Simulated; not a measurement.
# F2, r2SCAN: a self-consistent calculation at fixed positions

Program: an electronic-structure code (development build), plane waves with its own PAW datasets. The system is an isolated atom, molecule or cluster in a periodic box.

## Input

Lengths are in Å, energies in eV and positions fractional. Keys for the starting density, mixing and convergence are left out.

```yaml
crystal:
  lattice:
    - [12.829634, 0.0, 0.0]
    - [0.0, 10.436882, 0.0]
    - [0.0, 0.0, 11.776624]
  atoms:
    - { symbol: F, position: [0.853788, 0.813573, 0.20318] }
    - { symbol: F, position: [0.753059, 0.888851, 0.231427] }
kpoints:
  mp_grid: { grid: [1, 1, 1], shift: [0.0, 0.0, 0.0] }
magnetization:
  spin_polarized: false
scf:
  occupations: { method: gaussian, width: 0.0279 }
  lower_state_search: "off"
hamiltonian:
  pseudopotentials: { kind: paw }
  xc: r2scan
basis:
  ecutwfc: 500
```

## Result

- Free energy: -1613.3804 eV per cell, -806.6902 eV per atom (its zero depends on the PAW datasets)
- Energy extrapolated to zero smearing: -1613.3804 eV per cell
- Valence electrons: 14
- k-points at the start of the run: 1
- Spin: not polarised

Electrons near each atom are the smooth valence density's integral over a sphere (radii in Å: F 0.96). The spheres may overlap, only waves up to 11 Å⁻¹ are summed, and the values aren't ionic charges.

| Atom | Electrons |
|---|---|
| F 1 | 6.45 |
| F 2 | 6.45 |

Long-wave Fourier components of the smooth valence density, as its integral over the cell times exp(-iG·r), in electrons:

| h k l | d, Å | Re | Im |
|---|---|---|---|
| 1 0 0 | 12.830 | 4.32 | 12.4 |
| 0 0 1 | 11.777 | 2.79 | -13.4 |
| 0 1 0 | 10.437 | 7.88 | 10.7 |
| 1 0 1 | 8.676 | 13.0 | -1.71 |
| 1 0 -1 | 8.676 | -10.6 | 6.40 |
| 1 1 0 | 8.096 | -7.54 | 11.0 |
| 1 -1 0 | 8.096 | 10.9 | 3.39 |
| 0 1 1 | 7.811 | 11.5 | -5.29 |
| 0 1 -1 | 7.811 | -8.82 | 9.86 |
| 1 1 1 | 6.672 | 9.12 | 9.47 |
| 1 1 -1 | 6.672 | -12.0 | -4.97 |
| 1 -1 1 | 6.672 | 5.71 | -10.3 |
| 1 -1 -1 | 6.672 | -1.00 | 10.5 |
| 2 0 0 | 6.415 | -8.31 | 6.60 |

This state isn't known to be the ground state.
